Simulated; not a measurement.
# NaCrSe2, RPBE with spin-orbit coupling: a self-consistent calculation at fixed positions

Program: an electronic-structure code (development build), plane waves with its own PAW datasets. The cell matches entry 9012111 of the Crystallography Open Database, at 1.009 times its volume per atom.

## Input

Lengths are in Å, energies in eV and positions fractional. Keys for the starting density, mixing and convergence are left out.

```yaml
crystal:
  lattice:
    - [1.871876, 3.242177, 0.0]
    - [-1.871876, 3.242177, 0.0]
    - [0.0, -2.161452, 6.81953]
  atoms:
    - { symbol: Na, position: [0.5, 0.5, 0.5] }
    - { symbol: Cr, position: [0.0, 0.0, 0.0] }
    - { symbol: Se, position: [0.2656, 0.2656, 0.7968] }
    - { symbol: Se, position: [0.7344, 0.7344, 0.2032] }
kpoints:
  mp_grid: { grid: [6, 6, 3], shift: [0.5, 0.5, 0.5] }
magnetization:
  noncollinear: true
  spin_orbit: true
scf:
  occupations: { method: fermi_dirac }
hamiltonian:
  pseudopotentials: { kind: paw_fr }
  xc: rpbe
basis:
  ecutwfc: 420
```

## Result

- Free energy: -15823.8915 eV per cell, -3955.9729 eV per atom (its zero depends on the PAW datasets)
- Energy extrapolated to zero smearing: -15823.7755 eV per cell
- Valence electrons: 55
- k-points at the start of the run: 33
- Spin: spinor wavefunctions, with every site's spin moment under 0.01 μB

Electrons near each atom are the smooth valence density's integral over a sphere (radii in Å: Na 1.40, Cr 1.40, Se 1.40). The spheres may overlap, only waves up to 11 Å⁻¹ are summed, and the values aren't ionic charges.

| Atom | Electrons |
|---|---|
| Na 1 | 8.29 |
| Cr 2 | 13.22 |
| Se 3 | 15.09 |
| Se 4 | 15.09 |

Long-wave Fourier components of the smooth valence density, as its integral over the cell times exp(-iG·r), in electrons:

| h k l | d, Å | Re | Im |
|---|---|---|---|
| 0 0 1 | 6.819 | 13.0 | 0.00 |
| 0 0 2 | 3.410 | -2.63 | 0.00 |
| 0 1 0 | 3.202 | 0.73 | 0.00 |
| 1 0 0 | 3.202 | 0.73 | 0.00 |
| 1 1 -1 | 3.202 | 0.73 | 0.00 |
| 0 1 -1 | 3.091 | -5.57 | 0.00 |
| 1 0 -1 | 3.091 | -5.57 | 0.00 |
| 1 1 0 | 3.091 | -5.57 | 0.00 |
| 1 0 1 | 2.738 | 34.0 | 0.00 |
| 0 1 1 | 2.738 | 34.0 | 0.00 |
| 1 1 -2 | 2.738 | 34.0 | 0.00 |
| 0 1 -2 | 2.541 | -6.96 | 0.00 |
| 1 0 -2 | 2.541 | -6.96 | 0.00 |
| 1 1 1 | 2.541 | -6.96 | 0.00 |

A later search on this cell and these settings reached a state 363 meV per atom lower, so the state above isn't the ground state.
